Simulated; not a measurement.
# AsBC4Si, PBE: a self-consistent calculation at fixed positions

Program: an electronic-structure code (development build), plane waves with its own PAW datasets. The cell is a crystal's, with a point defect. It was generated, and needn't be a real material.

## Input

Lengths are in Å, energies in eV and positions fractional. Keys for the starting density, mixing and convergence are left out.

```yaml
crystal:
  lattice:
    - [0.000366, 4.693751, 0.004009]
    - [4.681504, 0.000366, 0.006716]
    - [2.335816, 2.344003, -3.558233]
  atoms:
    - { symbol: As, position: [0.950043, 0.979119, 0.033458] }
    - { symbol: B, position: [0.741883, 0.244483, 0.489188] }
    - { symbol: C, position: [0.379545, 0.302494, 0.717567] }
    - { symbol: C, position: [0.685123, 0.096033, 0.300888] }
    - { symbol: C, position: [0.899879, 0.993335, 0.69415] }
    - { symbol: C, position: [0.994772, 0.599578, 0.320944] }
    - { symbol: Si, position: [0.352251, 0.348384, 0.245791] }
kpoints:
  mp_grid: { grid: [5, 5, 5], shift: [0.0, 0.0, 0.5] }
magnetization:
  spin_polarized: false
scf:
  occupations: { method: fermi_dirac }
  lower_state_search: "off"
hamiltonian:
  pseudopotentials: { kind: paw }
  xc: pbe
total_charge: 1
basis:
  ecutwfc: 420
```

## Result

- Free energy: -6646.4453 eV per cell, -949.4922 eV per atom (its zero depends on the PAW datasets)
- Energy extrapolated to zero smearing: -6646.3855 eV per cell
- Valence electrons: 37
- k-points at the start of the run: 63
- Spin: not polarised

Electrons near each atom are the smooth valence density's integral over a sphere (radii in Å: As 1.40, B 1.15, C 1.06, Si 1.40). The spheres may overlap, only waves up to 11 Å⁻¹ are summed, and the values aren't ionic charges.

| Atom | Electrons |
|---|---|
| As 1 | 15.95 |
| B 2 | 4.08 |
| C 3 | 3.66 |
| C 4 | 4.26 |
| C 5 | 3.95 |
| C 6 | 3.88 |
| Si 7 | 3.44 |

Long-wave Fourier components of the smooth valence density, as its integral over the cell times exp(-iG·r), in electrons:

| h k l | d, Å | Re | Im |
|---|---|---|---|
| 1 0 0 | 3.923 | 11.8 | 6.43 |
| 0 1 0 | 3.918 | 12.5 | -4.34 |
| 1 0 1 | 3.917 | 11.9 | -2.02 |
| 0 1 1 | 3.908 | 11.7 | 3.81 |
| 0 0 1 | 3.564 | 5.48 | -3.73 |
| 1 1 1 | 3.315 | 10.1 | 2.50 |
| 1 -1 0 | 3.314 | 10.1 | 1.94 |
| 1 1 0 | 2.431 | 8.19 | 9.62 |
| 1 -1 1 | 2.428 | 9.48 | 5.07 |
| 1 -1 -1 | 2.426 | 9.23 | -1.99 |
| 1 1 2 | 2.423 | 9.35 | -5.85 |
| 2 0 1 | 2.347 | 4.21 | 3.36 |
| 0 2 1 | 2.341 | 4.88 | 0.96 |
| 1 0 -1 | 2.121 | 4.66 | 3.28 |

This state isn't known to be the ground state.
